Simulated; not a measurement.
# Ni4O4H4F4, revPBE: a self-consistent calculation at fixed positions

Program: an electronic-structure code (development build), plane waves with its own PAW datasets. The cell is a known structure type with other elements put in, at an estimated volume. It was generated, and needn't be a real material.

## Input

Lengths are in Å, energies in eV and positions fractional. Keys for the starting density, mixing and convergence are left out.

```yaml
crystal:
  lattice:
    - [9.678137, 0.0, 0.0]
    - [0.0, 2.935285, 0.0]
    - [0.0, 0.0, 4.467465]
  atoms:
    - { symbol: Ni, position: [0.1322, 0.75, 0.5109] }
    - { symbol: Ni, position: [0.3678, 0.25, 0.0109] }
    - { symbol: Ni, position: [0.6322, 0.75, 0.9891] }
    - { symbol: Ni, position: [0.8678, 0.25, 0.4891] }
    - { symbol: O, position: [0.4517, 0.75, 0.7816] }
    - { symbol: O, position: [0.0483, 0.25, 0.2816] }
    - { symbol: O, position: [0.9517, 0.75, 0.7184] }
    - { symbol: O, position: [0.5483, 0.25, 0.2184] }
    - { symbol: H, position: [0.9247, 0.75, 0.916] }
    - { symbol: H, position: [0.5753, 0.25, 0.416] }
    - { symbol: H, position: [0.4247, 0.75, 0.584] }
    - { symbol: H, position: [0.0753, 0.25, 0.084] }
    - { symbol: F, position: [0.2047, 0.25, 0.7473] }
    - { symbol: F, position: [0.2953, 0.75, 0.2473] }
    - { symbol: F, position: [0.7047, 0.25, 0.7527] }
    - { symbol: F, position: [0.7953, 0.75, 0.2527] }
kpoints:
  mp_grid: { grid: [2, 6, 4], shift: [0.5, 0.0, 0.0] }
magnetization:
  spin_polarized: false
scf:
  occupations: { method: fermi_dirac, width: 0.0987 }
  lower_state_search: "off"
hamiltonian:
  pseudopotentials: { kind: paw }
  xc: revpbe
total_charge: -1
basis:
  ecutwfc: 420
```

## Result

- Free energy: -28933.4934 eV per cell, -1808.3433 eV per atom (its zero depends on the PAW datasets)
- Energy extrapolated to zero smearing: -28933.2425 eV per cell
- Valence electrons: 129
- k-points at the start of the run: 12
- Spin: not polarised

Electrons near each atom are the smooth valence density's integral over a sphere (radii in Å: Ni 1.38, O 0.95, H 0.66, F 0.96). The spheres may overlap, only waves up to 11 Å⁻¹ are summed, and the values aren't ionic charges.

| Atom | Electrons |
|---|---|
| Ni 1 | 18.39 |
| Ni 2 | 18.39 |
| Ni 3 | 18.39 |
| Ni 4 | 18.39 |
| O 5 | 5.99 |
| O 6 | 5.99 |
| O 7 | 5.99 |
| O 8 | 5.99 |
| H 9 | 1.20 |
| H 10 | 1.20 |
| H 11 | 1.20 |
| H 12 | 1.20 |
| F 13 | 6.79 |
| F 14 | 6.79 |
| F 15 | 6.79 |
| F 16 | 6.79 |

Long-wave Fourier components of the smooth valence density, as its integral over the cell times exp(-iG·r), in electrons:

| h k l | d, Å | Re | Im |
|---|---|---|---|
| 2 0 0 | 4.839 | -7.66 | 0.00 |
| 1 0 1 | 4.056 | -42.9 | 0.00 |
| 1 0 -1 | 4.056 | -42.9 | 0.00 |
| 2 0 1 | 3.283 | 4.50 | 0.00 |
| 2 0 -1 | 3.283 | -4.50 | 0.00 |
| 3 0 1 | 2.615 | 38.8 | 0.00 |
| 3 0 -1 | 2.615 | 38.8 | 0.00 |
| 2 1 0 | 2.510 | 28.5 | 0.00 |
| 2 -1 0 | 2.510 | -28.5 | 0.00 |
| 0 1 1 | 2.453 | -0.15 | 0.00 |
| 0 1 -1 | 2.453 | 0.15 | 0.00 |
| 4 0 0 | 2.420 | -34.9 | 0.00 |
| 1 1 1 | 2.378 | -34.8 | 0.00 |
| 1 1 -1 | 2.378 | -34.8 | 0.00 |

This state isn't known to be the ground state.
